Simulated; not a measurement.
# Sn8Nb4, PBE: a self-consistent calculation at fixed positions

Program: an electronic-structure code (development build), plane waves with its own PAW datasets. The cell is strained, with displaced atoms. It was generated, and needn't be a real material.

## Input

Lengths are in Å, energies in eV and positions fractional. Keys for the starting density, mixing and convergence are left out.

```yaml
crystal:
  lattice:
    - [0.038637, 5.844982, -0.003329]
    - [-0.077018, -2.928128, 9.406402]
    - [4.885252, 2.956218, -0.031409]
  atoms:
    - { symbol: Sn, position: [0.378822, 0.818893, 0.049146] }
    - { symbol: Sn, position: [0.576449, 0.158333, 0.979006] }
    - { symbol: Sn, position: [0.808936, 0.659285, 0.498703] }
    - { symbol: Sn, position: [0.667691, 0.327412, 0.507454] }
    - { symbol: Sn, position: [0.843012, 0.994082, 0.338065] }
    - { symbol: Sn, position: [0.161777, 0.995372, 0.672583] }
    - { symbol: Sn, position: [0.426217, 0.499387, 0.167653] }
    - { symbol: Sn, position: [0.038082, 0.521785, 0.818768] }
    - { symbol: Nb, position: [0.124363, 0.267041, 0.031064] }
    - { symbol: Nb, position: [0.880484, 0.759028, 0.012492] }
    - { symbol: Nb, position: [0.138362, 0.248488, 0.468325] }
    - { symbol: Nb, position: [0.370193, 0.737649, 0.492032] }
kpoints:
  mp_grid: { grid: [4, 2, 4], shift: [0.5, 0.0, 0.5] }
magnetization:
  spin_polarized: false
scf:
  occupations: { method: fermi_dirac }
  lower_state_search: "off"
hamiltonian:
  pseudopotentials: { kind: paw }
  xc: pbe
basis:
  ecutwfc: 420
```

## Result

- Free energy: -66402.2887 eV per cell, -5533.5241 eV per atom (its zero depends on the PAW datasets)
- Energy extrapolated to zero smearing: -66402.1856 eV per cell
- Valence electrons: 164
- k-points at the start of the run: 16
- Spin: not polarised

Electrons near each atom are the smooth valence density's integral over a sphere (radii in Å: Sn 1.40, Nb 1.40). The spheres may overlap, only waves up to 11 Å⁻¹ are summed, and the values aren't ionic charges.

| Atom | Electrons |
|---|---|
| Sn 1 | 12.31 |
| Sn 2 | 12.26 |
| Sn 3 | 12.28 |
| Sn 4 | 12.32 |
| Sn 5 | 12.35 |
| Sn 6 | 12.30 |
| Sn 7 | 12.45 |
| Sn 8 | 12.44 |
| Nb 9 | 11.44 |
| Nb 10 | 11.59 |
| Nb 11 | 11.46 |
| Nb 12 | 11.57 |

Long-wave Fourier components of the smooth valence density, as its integral over the cell times exp(-iG·r), in electrons:

| h k l | d, Å | Re | Im |
|---|---|---|---|
| 0 1 0 | 9.404 | -1.89 | 2.97 |
| 1 -1 1 | 4.878 | 11.2 | -14.1 |
| 0 0 1 | 4.865 | -1.48 | -5.92 |
| 1 0 1 | 4.860 | 0.72 | 4.78 |
| 1 0 0 | 4.821 | 7.42 | -5.44 |
| 1 -1 0 | 4.808 | 5.90 | 0.44 |
| 0 2 0 | 4.702 | -17.8 | -2.46 |
| 0 1 -1 | 4.343 | -0.16 | 1.63 |
| 0 1 1 | 4.300 | 1.45 | 0.51 |
| 1 -2 1 | 3.942 | -4.57 | 3.92 |
| 1 1 1 | 3.914 | -6.50 | 4.68 |
| 1 1 0 | 3.910 | 0.56 | -2.79 |
| 1 -2 0 | 3.890 | -0.99 | 3.84 |
| 0 2 -1 | 3.402 | -6.49 | -4.04 |

This state isn't known to be the ground state.
